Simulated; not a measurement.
# NbBr3Li, r2SCAN: a self-consistent calculation at fixed positions

Program: an electronic-structure code (development build), plane waves with its own PAW datasets. The cell is a known structure type with other elements put in, at an estimated volume. It was generated, and needn't be a real material.

## Input

Lengths are in Å, energies in eV and positions fractional. Keys for the starting density, mixing and convergence are left out.

```yaml
crystal:
  lattice:
    - [4.649482, 0.0, 0.0]
    - [0.0, 4.649482, 0.0]
    - [0.0, 0.0, 4.727439]
  atoms:
    - { symbol: Nb, position: [0.5, 0.5, 0.5] }
    - { symbol: Br, position: [0.5, 0.5, 0.044] }
    - { symbol: Li, position: [0.0, 0.0, 0.018] }
    - { symbol: Br, position: [0.5, 0.0, 0.54] }
    - { symbol: Br, position: [0.0, 0.5, 0.54] }
kpoints:
  mp_grid: { grid: [4, 4, 4], shift: [0.0, 0.0, 0.0] }
magnetization:
  spin_polarized: false
scf:
  occupations: { method: fermi_dirac }
  lower_state_search: "off"
hamiltonian:
  pseudopotentials: { kind: paw }
  xc: r2scan
basis:
  ecutwfc: 500
```

## Result

- Free energy: -13146.7450 eV per cell, -2629.3490 eV per atom (its zero depends on the PAW datasets)
- Energy extrapolated to zero smearing: -13146.7001 eV per cell
- Valence electrons: 37
- k-points at the start of the run: 18
- Spin: not polarised

Electrons near each atom are the smooth valence density's integral over a sphere (radii in Å: Nb 1.40, Br 1.40, Li 1.40). The spheres may overlap, only waves up to 11 Å⁻¹ are summed, and the values aren't ionic charges.

| Atom | Electrons |
|---|---|
| Nb 1 | 12.43 |
| Br 2 | 6.65 |
| Li 3 | 2.17 |
| Br 4 | 6.58 |
| Br 5 | 6.58 |

Long-wave Fourier components of the smooth valence density, as its integral over the cell times exp(-iG·r), in electrons:

| h k l | d, Å | Re | Im |
|---|---|---|---|
| 0 0 1 | 4.727 | -12.5 | 0.88 |
| 0 1 0 | 4.649 | -12.5 | 0.00 |
| 1 0 0 | 4.649 | -12.5 | 0.00 |
| 0 1 1 | 3.315 | 6.12 | 0.78 |
| 0 1 -1 | 3.315 | 6.12 | -0.78 |
| 1 0 1 | 3.315 | 6.12 | 0.78 |
| 1 0 -1 | 3.315 | 6.12 | -0.78 |
| 1 1 0 | 3.288 | 5.96 | 0.00 |
| 1 -1 0 | 3.288 | 5.96 | 0.00 |
| 1 1 1 | 2.699 | 2.27 | -2.00 |
| 1 1 -1 | 2.699 | 2.27 | 2.00 |
| 1 -1 1 | 2.699 | 2.27 | -2.00 |
| 1 -1 -1 | 2.699 | 2.27 | 2.00 |
| 0 0 2 | 2.364 | 10.7 | -2.68 |

This state isn't known to be the ground state.
